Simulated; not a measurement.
# ITl2Cl6, LDA: a self-consistent calculation at fixed positions

Program: an electronic-structure code (development build), plane waves with its own PAW datasets. The cell is a known structure type with other elements put in, then strained and with its atoms displaced. It was generated, and needn't be a real material.

## Input

Lengths are in Å, energies in eV and positions fractional. Keys for the starting density, mixing and convergence are left out.

```yaml
crystal:
  lattice:
    - [-0.086482, 4.894678, 4.934327]
    - [4.894208, 0.027223, 4.820621]
    - [4.988233, 4.874997, -0.066802]
  atoms:
    - { symbol: I, position: [0.00494, 0.008967, 0.997777] }
    - { symbol: Tl, position: [0.255766, 0.255742, 0.246269] }
    - { symbol: Tl, position: [0.751502, 0.750961, 0.744837] }
    - { symbol: Cl, position: [0.243544, 0.759284, 0.766169] }
    - { symbol: Cl, position: [0.770475, 0.223399, 0.762305] }
    - { symbol: Cl, position: [0.770227, 0.234837, 0.244907] }
    - { symbol: Cl, position: [0.231123, 0.754943, 0.248802] }
    - { symbol: Cl, position: [0.761722, 0.761197, 0.237041] }
    - { symbol: Cl, position: [0.238323, 0.235127, 0.752235] }
kpoints:
  mp_grid: { grid: [3, 3, 3], shift: [0.5, 0.0, 0.5] }
magnetization:
  spin_polarized: false
scf:
  occupations: { method: gaussian, width: 0.0901 }
  lower_state_search: "off"
hamiltonian:
  pseudopotentials: { kind: paw }
  xc: lda
basis:
  ecutwfc: 420
```

## Result

- Free energy: -35914.8541 eV per cell, -3990.5393 eV per atom (its zero depends on the PAW datasets)
- Energy extrapolated to zero smearing: -35914.8489 eV per cell
- Valence electrons: 85
- k-points at the start of the run: 14
- Spin: not polarised

Electrons near each atom are the smooth valence density's integral over a sphere (radii in Å: I 1.40, Tl 1.40, Cl 1.28). The spheres may overlap, only waves up to 11 Å⁻¹ are summed, and the values aren't ionic charges.

| Atom | Electrons |
|---|---|
| I 1 | 15.51 |
| Tl 2 | 11.08 |
| Tl 3 | 11.08 |
| Cl 4 | 6.23 |
| Cl 5 | 6.27 |
| Cl 6 | 6.24 |
| Cl 7 | 6.25 |
| Cl 8 | 6.21 |
| Cl 9 | 6.28 |

Long-wave Fourier components of the smooth valence density, as its integral over the cell times exp(-iG·r), in electrons:

| h k l | d, Å | Re | Im |
|---|---|---|---|
| 1 0 0 | 5.766 | 17.1 | -0.45 |
| 0 0 1 | 5.735 | 15.8 | 0.12 |
| 1 1 1 | 5.635 | 17.4 | -0.94 |
| 0 1 0 | 5.593 | 16.6 | -0.59 |
| 0 1 1 | 4.982 | 4.50 | 0.32 |
| 1 1 0 | 4.908 | 4.59 | -0.01 |
| 1 0 1 | 4.871 | 4.65 | -0.39 |
| 1 0 -1 | 3.562 | 18.9 | -0.72 |
| 1 1 2 | 3.486 | 18.6 | 1.03 |
| 1 -1 0 | 3.480 | 18.9 | 1.26 |
| 2 1 1 | 3.474 | 18.7 | -3.18 |
| 0 1 -1 | 3.441 | 18.6 | -1.75 |
| 1 2 1 | 3.434 | 18.4 | -1.34 |
| 1 -1 -1 | 3.026 | 9.83 | 0.12 |

This state isn't known to be the ground state.
